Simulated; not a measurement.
# Li4Be2Si2Br8, r2SCAN: a self-consistent calculation at fixed positions

Program: an electronic-structure code (development build), plane waves with its own PAW datasets. The cell is a known structure type with other elements put in, at an estimated volume, with no exact symmetry. It was generated, and needn't be a real material.

## Input

Lengths are in Å, energies in eV and positions fractional. Keys for the starting density, mixing and convergence are left out.

```yaml
crystal:
  lattice:
    - [6.13933086, -0.0131004, 0.29139714]
    - [-0.01385629, 6.5206255, -0.13648115]
    - [0.33535328, -0.16891401, 8.05847925]
  atoms:
    - { symbol: Li, position: [0.00339, 0.160374, 0.550967] }
    - { symbol: Li, position: [0.505488, 0.817522, 0.049782] }
    - { symbol: Li, position: [0.493214, 0.315528, 0.740374] }
    - { symbol: Li, position: [0.010678, 0.677121, 0.236732] }
    - { symbol: Be, position: [0.518809, 0.322017, 0.245862] }
    - { symbol: Be, position: [0.016493, 0.668257, 0.745885] }
    - { symbol: Si, position: [0.009506, 0.156942, 0.993546] }
    - { symbol: Si, position: [0.494568, 0.839533, 0.49785] }
    - { symbol: Br, position: [0.3459, 0.167322, 0.049596] }
    - { symbol: Br, position: [0.861272, 0.846725, 0.545411] }
    - { symbol: Br, position: [0.426993, 0.141342, 0.457357] }
    - { symbol: Br, position: [0.929406, 0.835694, 0.950404] }
    - { symbol: Br, position: [0.4093, 0.652761, 0.237879] }
    - { symbol: Br, position: [0.917648, 0.354863, 0.728217] }
    - { symbol: Br, position: [0.864185, 0.362154, 0.210406] }
    - { symbol: Br, position: [0.336568, 0.644788, 0.700912] }
kpoints:
  mp_grid: { grid: [3, 3, 3], shift: [0.5, 0.0, 0.0] }
magnetization:
  spin_polarized: false
scf:
  occupations: { method: fermi_dirac }
  lower_state_search: "off"
hamiltonian:
  pseudopotentials: { kind: paw }
  xc: r2scan
basis:
  ecutwfc: 500
```

## Result

- Free energy: -24624.4338 eV per cell, -1539.0271 eV per atom (its zero depends on the PAW datasets)
- Energy extrapolated to zero smearing: -24624.3317 eV per cell
- Valence electrons: 80
- k-points at the start of the run: 14
- Spin: not polarised

Electrons near each atom are the smooth valence density's integral over a sphere (radii in Å: Li 1.40, Be 1.31, Si 1.40, Br 1.40). The spheres may overlap, only waves up to 11 Å⁻¹ are summed, and the values aren't ionic charges.

| Atom | Electrons |
|---|---|
| Li 1 | 3.61 |
| Li 2 | 3.31 |
| Li 3 | 2.67 |
| Li 4 | 2.87 |
| Be 5 | 2.27 |
| Be 6 | 2.77 |
| Si 7 | 3.98 |
| Si 8 | 4.04 |
| Br 9 | 6.40 |
| Br 10 | 6.32 |
| Br 11 | 6.49 |
| Br 12 | 6.48 |
| Br 13 | 6.37 |
| Br 14 | 6.38 |
| Br 15 | 6.38 |
| Br 16 | 6.44 |

Long-wave Fourier components of the smooth valence density, as its integral over the cell times exp(-iG·r), in electrons:

| h k l | d, Å | Re | Im |
|---|---|---|---|
| 0 0 1 | 8.028 | -0.81 | 0.12 |
| 0 1 0 | 6.516 | 0.81 | 0.65 |
| 1 0 0 | 6.122 | 1.52 | -1.71 |
| 0 1 -1 | 5.166 | -0.06 | -2.09 |
| 1 0 1 | 5.091 | 3.98 | 5.14 |
| 0 1 1 | 4.960 | -1.65 | -1.47 |
| 1 0 -1 | 4.672 | 4.70 | -8.02 |
| 1 -1 0 | 4.465 | -0.94 | 0.98 |
| 1 1 0 | 4.458 | -0.33 | -0.90 |
| 1 -1 1 | 4.067 | -0.34 | -0.07 |
| 0 0 2 | 4.014 | -0.21 | -9.48 |
| 1 1 1 | 3.959 | -3.41 | 0.48 |
| 1 1 -1 | 3.839 | 3.97 | -4.17 |
| 1 -1 -1 | 3.756 | 4.26 | -4.49 |

This state isn't known to be the ground state.
